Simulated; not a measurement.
# Cl2Os4, HSE06: a self-consistent calculation at fixed positions

Program: an electronic-structure code (development build), plane waves with its own PAW datasets. The cell is a known structure type with other elements put in, then strained and with its atoms displaced. It was generated, and needn't be a real material.

## Input

Lengths are in Å, energies in eV and positions fractional. Keys for the starting density, mixing and convergence are left out.

```yaml
crystal:
  lattice:
    - [0.119001, 3.721306, 3.706896]
    - [3.75539, 0.090002, 3.735895]
    - [3.843889, 3.838804, 0.001503]
  atoms:
    - { symbol: Cl, position: [0.035942, 0.064317, 0.92557] }
    - { symbol: Cl, position: [0.207812, 0.256575, 0.280348] }
    - { symbol: Os, position: [0.645891, 0.614599, 0.63406] }
    - { symbol: Os, position: [0.12726, 0.658976, 0.579467] }
    - { symbol: Os, position: [0.621774, 0.606481, 0.148522] }
    - { symbol: Os, position: [0.621465, 0.121101, 0.639036] }
kpoints:
  mp_grid: { grid: [3, 3, 3], shift: [0, 0, 0] }
magnetization:
  spin_polarized: false
scf:
  occupations: { method: fermi_dirac }
hamiltonian:
  pseudopotentials: { kind: paw }
  xc: hse06
basis:
  ecutwfc: 420
```

## Result

The hybrid ran on the mesh above. Its free energy and density were then corrected to a 4×4×4 mesh, by adding the change that a PBE run showed between the two meshes.

- Free energy: -47691.7364 eV per cell, -7948.6227 eV per atom (its zero depends on the PAW datasets)
- Valence electrons: 78
- k-points at the start of the run: 14
- Spin: not polarised

Electrons near each atom are the smooth valence density's integral over a sphere (radii in Å: Cl 1.28, Os 1.40). The spheres may overlap, only waves up to 11 Å⁻¹ are summed, and the values aren't ionic charges.

| Atom | Electrons |
|---|---|
| Cl 1 | 6.15 |
| Cl 2 | 6.14 |
| Os 3 | 14.81 |
| Os 4 | 14.98 |
| Os 5 | 14.83 |
| Os 6 | 14.90 |

Long-wave Fourier components of the smooth valence density, as its integral over the cell times exp(-iG·r), in electrons:

| h k l | d, Å | Re | Im |
|---|---|---|---|
| 1 1 1 | 4.389 | -11.2 | -13.9 |
| 0 0 1 | 4.386 | -15.6 | 11.5 |
| 0 1 0 | 4.251 | -11.6 | 10.1 |
| 1 0 0 | 4.207 | -9.93 | 11.4 |
| 0 1 1 | 3.736 | 2.01 | 1.26 |
| 1 0 1 | 3.731 | -4.45 | 0.43 |
| 1 1 0 | 3.720 | 1.99 | -3.60 |
| 1 1 2 | 2.716 | 5.28 | 4.93 |
| 1 2 1 | 2.647 | 5.14 | -1.35 |
| 0 1 -1 | 2.645 | 3.96 | -7.48 |
| 1 0 -1 | 2.625 | 5.08 | 0.58 |
| 2 1 1 | 2.624 | 5.64 | 1.37 |
| 1 -1 0 | 2.569 | 5.35 | -2.32 |
| 1 2 2 | 2.290 | 8.77 | -13.0 |

This state isn't known to be the ground state.
